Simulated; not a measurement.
# Nb2H4, HSE06: a self-consistent calculation at fixed positions

Program: an electronic-structure code (development build), plane waves with its own PAW datasets. The cell is strained, with displaced atoms. It was generated, and needn't be a real material.

## Input

Lengths are in Å, energies in eV and positions fractional. Keys for the starting density, mixing and convergence are left out.

```yaml
crystal:
  lattice:
    - [-2.217235, 4.481627, 2.248721]
    - [2.32437, 0.06489, 2.226077]
    - [2.37929, 2.316856, 0.00997]
  atoms:
    - { symbol: Nb, position: [0.973705, 0.998221, 0.092938], spin: 1.0 }
    - { symbol: Nb, position: [0.498062, 0.543808, 0.983222], spin: 1.0 }
    - { symbol: H, position: [0.149265, 0.421631, 0.188052] }
    - { symbol: H, position: [0.598897, 0.952755, 0.195735] }
    - { symbol: H, position: [0.334712, 0.079842, 0.825339] }
    - { symbol: H, position: [0.874657, 0.625626, 0.721478] }
kpoints:
  mp_grid: { grid: [2, 4, 4], shift: [0, 0, 0] }
magnetization:
  spin_polarized: true
scf:
  occupations: { method: fermi_dirac }
hamiltonian:
  pseudopotentials: { kind: paw }
  xc: hse06
basis:
  ecutwfc: 420
```

## Result

The hybrid ran on the mesh above. Its free energy and density were then corrected to a 4×7×7 mesh, by adding the change that a PBE run showed between the two meshes.

- Free energy: -9172.6927 eV per cell, -1528.7821 eV per atom (its zero depends on the PAW datasets)
- Valence electrons: 30
- k-points at the start of the run: 20
- Spin: collinear, with every site's spin moment under 0.01 μB

Electrons near each atom are the smooth valence density's integral over a sphere (radii in Å: Nb 1.40, H 0.66). The spheres may overlap, only waves up to 11 Å⁻¹ are summed, and the values aren't ionic charges.

| Atom | Electrons |
|---|---|
| Nb 1 | 11.59 |
| Nb 2 | 11.58 |
| H 3 | 0.77 |
| H 4 | 0.79 |
| H 5 | 0.76 |
| H 6 | 0.82 |

Long-wave Fourier components of the smooth valence density, as its integral over the cell times exp(-iG·r), in electrons:

| h k l | d, Å | Re | Im |
|---|---|---|---|
| 1 0 0 | 5.179 | -0.16 | 1.25 |
| 0 1 1 | 2.823 | -0.90 | -2.68 |
| 1 0 1 | 2.757 | -0.86 | -3.38 |
| 0 1 0 | 2.681 | 0.38 | 1.71 |
| 1 1 1 | 2.670 | 11.3 | -3.28 |
| 0 0 1 | 2.654 | 11.2 | -2.59 |
| 2 0 0 | 2.590 | 10.5 | 1.93 |
| 1 -1 0 | 2.572 | 10.3 | 2.29 |
| 1 -1 -1 | 2.323 | 6.19 | 3.95 |
| 2 0 1 | 2.261 | 7.06 | -1.06 |
| 1 1 0 | 2.227 | 6.80 | -0.25 |
| 1 0 -1 | 2.099 | -1.21 | 2.49 |
| 2 1 1 | 2.087 | 0.04 | -0.54 |
| 2 -1 0 | 2.051 | 0.30 | -0.13 |

This state isn't known to be the ground state.
